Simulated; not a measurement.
# I2Na2O2, a composed functional: a self-consistent calculation at fixed positions

Program: an electronic-structure code (development build), plane waves with its own PAW datasets. The cell is a known structure type with other elements put in, at an estimated volume. It was generated, and needn't be a real material.

## Input

Lengths are in Å, energies in eV and positions fractional. Keys for the starting density, mixing and convergence are left out.

```yaml
crystal:
  lattice:
    - [3.888451, 0.0, 0.0]
    - [0.0, 3.888451, 0.0]
    - [0.0, 0.0, 8.922788]
  atoms:
    - { symbol: I, position: [0.25, 0.25, 0.649] }
    - { symbol: I, position: [0.75, 0.75, 0.351] }
    - { symbol: Na, position: [0.25, 0.25, 0.206] }
    - { symbol: Na, position: [0.75, 0.75, 0.794] }
    - { symbol: O, position: [0.75, 0.25, 0.0] }
    - { symbol: O, position: [0.25, 0.75, 0.0] }
kpoints:
  mp_grid: { grid: [3, 3, 1], shift: [0, 0, 0] }
magnetization:
  spin_polarized: false
scf:
  occupations: { method: fermi_dirac, width: 0.0502 }
hamiltonian:
  pseudopotentials: { kind: paw }
  xc:
    exchange: pbe
    correlation: pbe
    exx: { coeff: 0.158, omega: 0.11 }
basis:
  ecutwfc: 420
```

## Result

The hybrid ran on the mesh above. Its free energy and density were then corrected to a 5×5×2 mesh, by adding the change that a PBE run showed between the two meshes.

- Free energy: -19132.4768 eV per cell, -3188.7461 eV per atom (its zero depends on the PAW datasets)
- Valence electrons: 64
- k-points at the start of the run: 3
- Spin: not polarised

Electrons near each atom are the smooth valence density's integral over a sphere (radii in Å: I 1.40, Na 1.40, O 0.95). The spheres may overlap, only waves up to 11 Å⁻¹ are summed, and the values aren't ionic charges.

| Atom | Electrons |
|---|---|
| I 1 | 15.02 |
| I 2 | 15.02 |
| Na 3 | 8.28 |
| Na 4 | 8.28 |
| O 5 | 5.18 |
| O 6 | 5.18 |

Long-wave Fourier components of the smooth valence density, as its integral over the cell times exp(-iG·r), in electrons:

| h k l | d, Å | Re | Im |
|---|---|---|---|
| 0 0 1 | 8.923 | -2.40 | 0.00 |
| 0 0 2 | 4.461 | -10.1 | 0.00 |
| 0 1 1 | 3.565 | 4.97 | 0.00 |
| 0 1 -1 | 3.565 | -4.97 | 0.00 |
| 1 0 1 | 3.565 | 4.97 | 0.00 |
| 1 0 -1 | 3.565 | -4.97 | 0.00 |
| 0 0 3 | 2.974 | 17.5 | 0.00 |
| 0 1 2 | 2.931 | -25.8 | 0.00 |
| 0 1 -2 | 2.931 | 25.8 | 0.00 |
| 1 0 2 | 2.931 | -25.8 | 0.00 |
| 1 0 -2 | 2.931 | 25.8 | 0.00 |
| 1 1 0 | 2.750 | -23.3 | 0.00 |
| 1 -1 0 | 2.750 | 23.3 | 0.00 |
| 1 1 1 | 2.628 | 15.0 | 0.00 |

This state isn't known to be the ground state.
